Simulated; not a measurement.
# Ni4CeMg, r2SCAN: a self-consistent calculation at fixed positions

Program: an electronic-structure code (development build), plane waves with its own PAW datasets. The cell is a known structure type with other elements put in, at an estimated volume. It was generated, and needn't be a real material.

## Input

Lengths are in Å, energies in eV and positions fractional. Keys for the starting density, mixing and convergence are left out.

```yaml
crystal:
  lattice:
    - [0.0, 3.405974, 3.405974]
    - [3.405974, 0.0, 3.405974]
    - [3.405974, 3.405974, 0.0]
  atoms:
    - { symbol: Ni, position: [0.62567, 0.62567, 0.62567] }
    - { symbol: Ni, position: [0.12299, 0.62567, 0.62567] }
    - { symbol: Ni, position: [0.62567, 0.62567, 0.12299] }
    - { symbol: Ni, position: [0.62567, 0.12299, 0.62567] }
    - { symbol: Ce, position: [0.25, 0.25, 0.25] }
    - { symbol: Mg, position: [0.0, 0.0, 0.0] }
kpoints:
  mp_grid: { grid: [5, 5, 5], shift: [0.0, 0.0, 0.0] }
magnetization:
  spin_polarized: false
scf:
  occupations: { method: fermi_dirac }
  lower_state_search: "off"
hamiltonian:
  pseudopotentials: { kind: paw }
  xc: r2scan
basis:
  ecutwfc: 500
```

## Result

- Free energy: -31899.1381 eV per cell, -5316.5230 eV per atom (its zero depends on the PAW datasets)
- Energy extrapolated to zero smearing: -31899.0767 eV per cell
- Valence electrons: 94
- k-points at the start of the run: 10
- Spin: not polarised

Electrons near each atom are the smooth valence density's integral over a sphere (radii in Å: Ni 1.38, Ce 1.40, Mg 1.40). The spheres may overlap, only waves up to 11 Å⁻¹ are summed, and the values aren't ionic charges.

| Atom | Electrons |
|---|---|
| Ni 1 | 18.11 |
| Ni 2 | 18.11 |
| Ni 3 | 18.11 |
| Ni 4 | 18.11 |
| Ce 5 | 9.66 |
| Mg 6 | 9.32 |

Long-wave Fourier components of the smooth valence density, as its integral over the cell times exp(-iG·r), in electrons:

| h k l | d, Å | Re | Im |
|---|---|---|---|
| 0 0 1 | 3.933 | -13.3 | 15.1 |
| 0 1 0 | 3.933 | -13.3 | 15.1 |
| 1 0 0 | 3.933 | -13.3 | 15.1 |
| 1 1 1 | 3.933 | -13.3 | -15.1 |
| 0 1 1 | 3.406 | 1.49 | 0.00 |
| 1 0 1 | 3.406 | 1.49 | 0.00 |
| 1 1 0 | 3.406 | 1.49 | 0.00 |
| 0 1 -1 | 2.408 | 9.11 | 0.00 |
| 1 0 -1 | 2.408 | 9.11 | 0.00 |
| 1 1 2 | 2.408 | 9.11 | 0.00 |
| 1 2 1 | 2.408 | 9.11 | 0.00 |
| 1 -1 0 | 2.408 | 9.11 | 0.00 |
| 2 1 1 | 2.408 | 9.11 | 0.00 |
| 0 1 2 | 2.054 | 21.0 | 16.7 |

This state isn't known to be the ground state.
